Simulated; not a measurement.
# AgN4H12, a composed functional: a self-consistent calculation at fixed positions

Program: an electronic-structure code (development build), plane waves with its own PAW datasets. The system is an isolated atom, molecule or cluster in a periodic box.

## Input

Lengths are in Å, energies in eV and positions fractional. Keys for the starting density, mixing and convergence are left out.

```yaml
crystal:
  lattice:
    - [13.713151, 0.0, 0.0]
    - [0.0, 13.713151, 0.0]
    - [0.0, 0.0, 13.713151]
  atoms:
    - { symbol: Ag, position: [0.5, 0.5, 0.5] }
    - { symbol: "N", position: [0.582547459, 0.582547459, 0.582547459] }
    - { symbol: H, position: [0.569677281, 0.569677281, 0.654667311] }
    - { symbol: H, position: [0.654667311, 0.569677281, 0.569677281] }
    - { symbol: H, position: [0.569677281, 0.654667311, 0.569677281] }
    - { symbol: "N", position: [0.582547459, 0.417452541, 0.417452541] }
    - { symbol: H, position: [0.626337301, 0.373662699, 0.458652729] }
    - { symbol: H, position: [0.541347271, 0.373662699, 0.373662699] }
    - { symbol: H, position: [0.626337301, 0.458652729, 0.373662699] }
    - { symbol: "N", position: [0.417452541, 0.582547459, 0.417452541] }
    - { symbol: H, position: [0.373662699, 0.626337301, 0.458652729] }
    - { symbol: H, position: [0.458652729, 0.626337301, 0.373662699] }
    - { symbol: H, position: [0.373662699, 0.541347271, 0.373662699] }
    - { symbol: "N", position: [0.417452541, 0.417452541, 0.582547459] }
    - { symbol: H, position: [0.430322719, 0.430322719, 0.654667311] }
    - { symbol: H, position: [0.345332689, 0.430322719, 0.569677281] }
    - { symbol: H, position: [0.430322719, 0.345332689, 0.569677281] }
kpoints:
  mp_grid: { grid: [1, 1, 1], shift: [0.0, 0.0, 0.0] }
magnetization:
  spin_polarized: true
scf:
  occupations: { method: cold, width: 0.0123 }
hamiltonian:
  pseudopotentials: { kind: paw }
  xc: { exchange: r2scan, correlation: pbe }
basis:
  ecutwfc: 500
```

## Result

- Free energy: -9334.2435 eV per cell, -549.0731 eV per atom (its zero depends on the PAW datasets)
- Energy extrapolated to zero smearing: -9334.2435 eV per cell
- Valence electrons: 51
- k-points at the start of the run: 1
- Spin: collinear
- Total spin moment of the cell: about 1.0 μB

Electrons near each atom are the smooth valence density's integral over a sphere (radii in Å: Ag 1.40, N 1.02, H 0.66). The spheres may overlap, only waves up to 11 Å⁻¹ are summed, and the values aren't ionic charges. The spin moments are the program's own, from other spheres that don't overlap.

| Atom | Electrons | Spin moment, μB |
|---|---|---|
| Ag 1 | 19.19 | -0.01 |
| N 2 | 5.60 | 0.00 |
| H 3 | 0.96 | 0.00 |
| H 4 | 0.96 | 0.00 |
| H 5 | 0.96 | 0.00 |
| N 6 | 5.60 | 0.00 |
| H 7 | 0.96 | 0.00 |
| H 8 | 0.96 | 0.00 |
| H 9 | 0.96 | 0.00 |
| N 10 | 5.60 | 0.00 |
| H 11 | 0.96 | 0.00 |
| H 12 | 0.96 | 0.00 |
| H 13 | 0.96 | 0.00 |
| N 14 | 5.60 | 0.00 |
| H 15 | 0.96 | 0.00 |
| H 16 | 0.96 | 0.00 |
| H 17 | 0.96 | 0.00 |

Long-wave Fourier components of the smooth valence density, as its integral over the cell times exp(-iG·r), in electrons:

| h k l | d, Å | Re | Im |
|---|---|---|---|
| 0 0 1 | 13.713 | -44.8 | -0.03 |
| 0 1 0 | 13.713 | -44.8 | 0.00 |
| 1 0 0 | 13.713 | -44.8 | 0.00 |
| 0 1 1 | 9.697 | 39.6 | 0.00 |
| 0 1 -1 | 9.697 | 39.6 | 0.00 |
| 1 0 1 | 9.697 | 39.6 | 0.00 |
| 1 0 -1 | 9.697 | 39.6 | 0.00 |
| 1 1 0 | 9.697 | 39.6 | 0.00 |
| 1 -1 0 | 9.697 | 39.7 | 0.00 |
| 1 1 1 | 7.917 | -35.4 | -3.74 |
| 1 1 -1 | 7.917 | -35.4 | 3.74 |
| 1 -1 1 | 7.917 | -35.4 | 3.80 |
| 1 -1 -1 | 7.917 | -35.4 | -3.80 |
| 0 0 2 | 6.857 | 30.1 | 0.05 |

This state isn't known to be the ground state.
